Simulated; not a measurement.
# I4Bi4, PBE: a self-consistent calculation at fixed positions

Program: an electronic-structure code (development build), plane waves with its own PAW datasets. The cell is strained, with displaced atoms. It was generated, and needn't be a real material.

## Input

Lengths are in Å, energies in eV and positions fractional. Keys for the starting density, mixing and convergence are left out.

```yaml
crystal:
  lattice:
    - [0.030332, 4.565272, 0.055062]
    - [6.96653, -2.233386, 0.092119]
    - [2.95915, -0.102082, -10.147711]
  atoms:
    - { symbol: I, position: [0.912702, 0.723301, 0.621562] }
    - { symbol: I, position: [0.098591, 0.227847, 0.397855] }
    - { symbol: Bi, position: [0.118528, 0.362383, 0.744308] }
    - { symbol: Bi, position: [0.801431, 0.625889, 0.259177] }
    - { symbol: Bi, position: [0.854745, 0.669847, 0.989241] }
    - { symbol: Bi, position: [0.117205, 0.289193, 0.009425] }
    - { symbol: I, position: [0.484831, 0.053651, 0.79628] }
    - { symbol: I, position: [0.483324, 0.91821, 0.243635] }
kpoints:
  mp_grid: { grid: [4, 3, 2], shift: [0.0, 0.0, 0.5] }
magnetization:
  spin_polarized: false
scf:
  occupations: { method: fermi_dirac, width: 0.035 }
  lower_state_search: "off"
hamiltonian:
  pseudopotentials: { kind: paw }
  xc: pbe
basis:
  ecutwfc: 420
```

## Result

- Free energy: -79638.0818 eV per cell, -9954.7602 eV per atom (its zero depends on the PAW datasets)
- Energy extrapolated to zero smearing: -79638.0817 eV per cell
- Valence electrons: 128
- k-points at the start of the run: 12
- Spin: not polarised

Electrons near each atom are the smooth valence density's integral over a sphere (radii in Å: I 1.40, Bi 1.40). The spheres may overlap, only waves up to 11 Å⁻¹ are summed, and the values aren't ionic charges.

| Atom | Electrons |
|---|---|
| I 1 | 15.04 |
| I 2 | 15.02 |
| Bi 3 | 12.76 |
| Bi 4 | 12.72 |
| Bi 5 | 12.77 |
| Bi 6 | 12.80 |
| I 7 | 15.06 |
| I 8 | 15.05 |

Long-wave Fourier components of the smooth valence density, as the integral over the cell of the density times exp(-iG·r), in electrons:

| h k l | d, Å | Re | Im |
|---|---|---|---|
| 0 0 1 | 10.195 | 7.26 | 0.96 |
| 0 1 0 | 6.735 | 0.15 | 0.45 |
| 0 1 1 | 6.457 | 6.25 | -3.25 |
| 0 0 2 | 5.097 | -20.6 | 6.66 |
| 0 1 -1 | 5.041 | -12.3 | 0.74 |
| 0 1 2 | 4.705 | 9.98 | 2.70 |
| 1 0 0 | 4.349 | 21.5 | 0.77 |
| 1 -1 0 | 4.297 | 4.50 | -2.12 |
| 1 -1 -1 | 4.120 | -10.9 | 5.21 |
| 1 0 1 | 4.093 | -0.10 | 7.67 |
| 1 0 -1 | 3.913 | -12.8 | -4.22 |
| 1 -1 1 | 3.817 | 0.13 | -5.66 |
| 0 1 -2 | 3.630 | -35.0 | -13.7 |
| 0 2 1 | 3.483 | 6.64 | 1.01 |

This state isn't known to be the ground state.
